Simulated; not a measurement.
# Li2Gd2Se4, PBE: a self-consistent calculation at fixed positions

Program: an electronic-structure code (development build), plane waves with its own PAW datasets. The cell is a known structure type with other elements put in, at an estimated volume. It was generated, and needn't be a real material.

## Input

Lengths are in Å, energies in eV and positions fractional. Keys for the starting density, mixing and convergence are left out.

```yaml
crystal:
  lattice:
    - [2.00354655, 3.47024184, 0.0]
    - [-4.0070931, 6.94048369, 0.0]
    - [-2.00354655, 1.15674429, 6.61492808]
  atoms:
    - { symbol: Li, position: [0.0, 0.0, 0.0] }
    - { symbol: Li, position: [0.0, 0.5, 0.0] }
    - { symbol: Gd, position: [0.5, 0.0, 0.5], spin: 7.0 }
    - { symbol: Gd, position: [0.5, 0.5, 0.5], spin: -7.0 }
    - { symbol: Se, position: [0.24332, 0.25668, 0.72996] }
    - { symbol: Se, position: [0.24332, 0.75668, 0.72996] }
    - { symbol: Se, position: [0.75668, 0.24332, 0.27004] }
    - { symbol: Se, position: [0.75668, 0.74332, 0.27004] }
kpoints:
  mp_grid: { grid: [5, 3, 3], shift: [0.0, 0.5, 0.5] }
magnetization:
  spin_polarized: true
scf:
  occupations: { method: cold, width: 0.0942 }
hamiltonian:
  pseudopotentials: { kind: paw }
  xc: pbe
basis:
  ecutwfc: 420
```

## Result

- Free energy: -40963.1394 eV per cell, -5120.3924 eV per atom (its zero depends on the PAW datasets)
- Energy extrapolated to zero smearing: -40963.1394 eV per cell
- Valence electrons: 106
- k-points at the start of the run: 23
- Spin: collinear
- Total spin moment of the cell: about 0.0 μB

Electrons near each atom are the smooth valence density's integral over a sphere (radii in Å: Li 1.40, Gd 1.40, Se 1.40). The spheres may overlap, only waves up to 11 Å⁻¹ are summed, and the values aren't ionic charges. The spin moments are the program's own, from other spheres that don't overlap.

| Atom | Electrons | Spin moment, μB |
|---|---|---|
| Li 1 | 2.38 | 0.00 |
| Li 2 | 2.38 | 0.00 |
| Gd 3 | 15.82 | 6.87 |
| Gd 4 | 15.82 | -6.87 |
| Se 5 | 15.19 | 0.00 |
| Se 6 | 15.19 | 0.00 |
| Se 7 | 15.19 | 0.00 |
| Se 8 | 15.19 | 0.00 |

Long-wave Fourier components of the smooth valence density, as its integral over the cell times exp(-iG·r), in electrons:

| h k l | d, Å | Re | Im |
|---|---|---|---|
| 0 0 1 | 6.615 | -33.5 | 0.00 |
| 0 2 1 | 3.418 | -17.2 | 0.00 |
| 1 2 0 | 3.418 | -17.2 | 0.00 |
| 1 0 0 | 3.418 | -17.2 | 0.00 |
| 0 0 2 | 3.308 | -18.7 | 0.00 |
| 0 2 0 | 3.276 | -20.0 | 0.00 |
| 1 2 1 | 3.276 | -20.0 | 0.00 |
| 1 0 -1 | 3.276 | -20.0 | 0.00 |
| 0 2 2 | 2.844 | 65.0 | 0.00 |
| 1 2 -1 | 2.844 | 65.0 | 0.00 |
| 1 0 1 | 2.844 | 65.0 | 0.00 |
| 0 2 -1 | 2.612 | -6.59 | 0.00 |
| 1 2 2 | 2.612 | -6.59 | 0.00 |
| 1 0 -2 | 2.612 | -6.59 | 0.00 |

This state isn't known to be the ground state.
